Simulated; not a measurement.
# PbTa2, a composed functional: a self-consistent calculation at fixed positions

Program: an electronic-structure code (development build), plane waves with its own PAW datasets. The cell is a known structure type with other elements put in, at an estimated volume. It was generated, and needn't be a real material.

## Input

Lengths are in Å, energies in eV and positions fractional. Keys for the starting density, mixing and convergence are left out.

```yaml
crystal:
  lattice:
    - [3.719842, 0.0, 0.0]
    - [-1.859921, 3.221482, 0.0]
    - [0.0, 0.0, 5.69777]
  atoms:
    - { symbol: Pb, position: [0.0, 0.0, 0.0] }
    - { symbol: Ta, position: [0.33333, 0.66667, 0.265] }
    - { symbol: Ta, position: [0.66667, 0.33333, 0.735] }
kpoints:
  mp_grid: { grid: [6, 6, 3], shift: [0.0, 0.0, 0.5] }
magnetization:
  spin_polarized: false
scf:
  occupations: { method: cold, width: 0.0112 }
  lower_state_search: "off"
hamiltonian:
  pseudopotentials: { kind: paw }
  xc: { exchange: r2scan, correlation: pbesol }
basis:
  ecutwfc: 500
```

## Result

- Free energy: -31842.9608 eV per cell, -10614.3203 eV per atom (its zero depends on the PAW datasets)
- Energy extrapolated to zero smearing: -31842.9608 eV per cell
- Valence electrons: 40
- k-points at the start of the run: 17
- Spin: not polarised

Electrons near each atom are the smooth valence density's integral over a sphere (radii in Å: Pb 1.40, Ta 1.40). The spheres may overlap, only waves up to 11 Å⁻¹ are summed, and the values aren't ionic charges.

| Atom | Electrons |
|---|---|
| Pb 1 | 12.91 |
| Ta 2 | 11.04 |
| Ta 3 | 11.04 |

Long-wave Fourier components of the smooth valence density, as its integral over the cell times exp(-iG·r), in electrons:

| h k l | d, Å | Re | Im |
|---|---|---|---|
| 0 0 1 | 5.698 | 9.45 | 0.00 |
| 0 1 0 | 3.221 | 1.04 | 0.00 |
| 1 0 0 | 3.221 | 1.04 | 0.00 |
| 1 -1 0 | 3.221 | 1.04 | 0.00 |
| 0 0 2 | 2.849 | -4.74 | 0.00 |
| 0 1 1 | 2.804 | 17.8 | 0.00 |
| 0 1 -1 | 2.804 | -2.70 | 0.00 |
| 1 0 1 | 2.804 | -2.70 | 0.00 |
| 1 0 -1 | 2.804 | 17.8 | 0.00 |
| 1 -1 1 | 2.804 | 17.8 | 0.00 |
| 1 -1 -1 | 2.804 | -2.70 | 0.00 |
| 0 1 2 | 2.134 | 7.46 | 0.00 |
| 0 1 -2 | 2.134 | 9.74 | 0.00 |
| 1 0 2 | 2.134 | 9.74 | 0.00 |

This state isn't known to be the ground state.
